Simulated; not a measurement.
# Ba2Fe2Br6, PBE: a self-consistent calculation at fixed positions

Program: an electronic-structure code (development build), plane waves with its own PAW datasets. The cell is a known structure type with other elements put in, at an estimated volume. It was generated, and needn't be a real material.

## Input

Lengths are in Å, energies in eV and positions fractional. Keys for the starting density, mixing and convergence are left out.

```yaml
crystal:
  lattice:
    - [6.96338, 0.0, 0.0]
    - [-3.48169, 6.030468, 0.0]
    - [0.0, 0.0, 5.481905]
  atoms:
    - { symbol: Ba, position: [0.33333, 0.66667, 0.24064] }
    - { symbol: Ba, position: [0.66667, 0.33333, 0.74064] }
    - { symbol: Fe, position: [0.0, 0.0, 0.99046] }
    - { symbol: Fe, position: [0.0, 0.0, 0.49046] }
    - { symbol: Br, position: [0.16846, 0.33692, 0.73768] }
    - { symbol: Br, position: [0.66308, 0.83154, 0.74047] }
    - { symbol: Br, position: [0.16846, 0.83154, 0.74047] }
    - { symbol: Br, position: [0.83154, 0.66308, 0.24047] }
    - { symbol: Br, position: [0.33692, 0.16846, 0.24047] }
    - { symbol: Br, position: [0.83154, 0.16846, 0.24047] }
kpoints:
  mp_grid: { grid: [3, 3, 4], shift: [0.0, 0.0, 0.0] }
magnetization:
  spin_polarized: false
scf:
  occupations: { method: fermi_dirac }
  lower_state_search: "off"
hamiltonian:
  pseudopotentials: { kind: paw }
  xc: pbe
basis:
  ecutwfc: 420
```

## Result

- Free energy: -37567.5784 eV per cell, -3756.7578 eV per atom (its zero depends on the PAW datasets)
- Energy extrapolated to zero smearing: -37567.4114 eV per cell
- Valence electrons: 94
- k-points at the start of the run: 14
- Spin: not polarised

Electrons near each atom are the smooth valence density's integral over a sphere (radii in Å: Ba 1.40, Fe 1.40, Br 1.40). The spheres may overlap, only waves up to 11 Å⁻¹ are summed, and the values aren't ionic charges.

| Atom | Electrons |
|---|---|
| Ba 1 | 7.34 |
| Ba 2 | 7.34 |
| Fe 3 | 15.94 |
| Fe 4 | 15.95 |
| Br 5 | 6.25 |
| Br 6 | 6.25 |
| Br 7 | 6.25 |
| Br 8 | 6.25 |
| Br 9 | 6.25 |
| Br 10 | 6.25 |

Long-wave Fourier components of the smooth valence density, as its integral over the cell times exp(-iG·r), in electrons:

| h k l | d, Å | Re | Im |
|---|---|---|---|
| 0 1 0 | 6.030 | 27.1 | 0.00 |
| 1 0 0 | 6.030 | 27.1 | 0.00 |
| 1 -1 0 | 6.030 | 27.1 | 0.00 |
| 0 0 1 | 5.482 | -0.09 | -0.01 |
| 0 1 1 | 4.056 | 1.36 | 0.14 |
| 0 1 -1 | 4.056 | -1.27 | 0.13 |
| 1 0 1 | 4.056 | -1.36 | -0.01 |
| 1 0 -1 | 4.056 | 1.29 | 0.00 |
| 1 -1 1 | 4.056 | 1.29 | 0.00 |
| 1 -1 -1 | 4.056 | -1.36 | 0.01 |
| 1 1 0 | 3.482 | 26.1 | 0.00 |
| 1 -2 0 | 3.482 | 26.1 | 0.00 |
| 2 -1 0 | 3.482 | 26.1 | 0.00 |
| 0 2 0 | 3.015 | 11.0 | 0.00 |

This state isn't known to be the ground state.
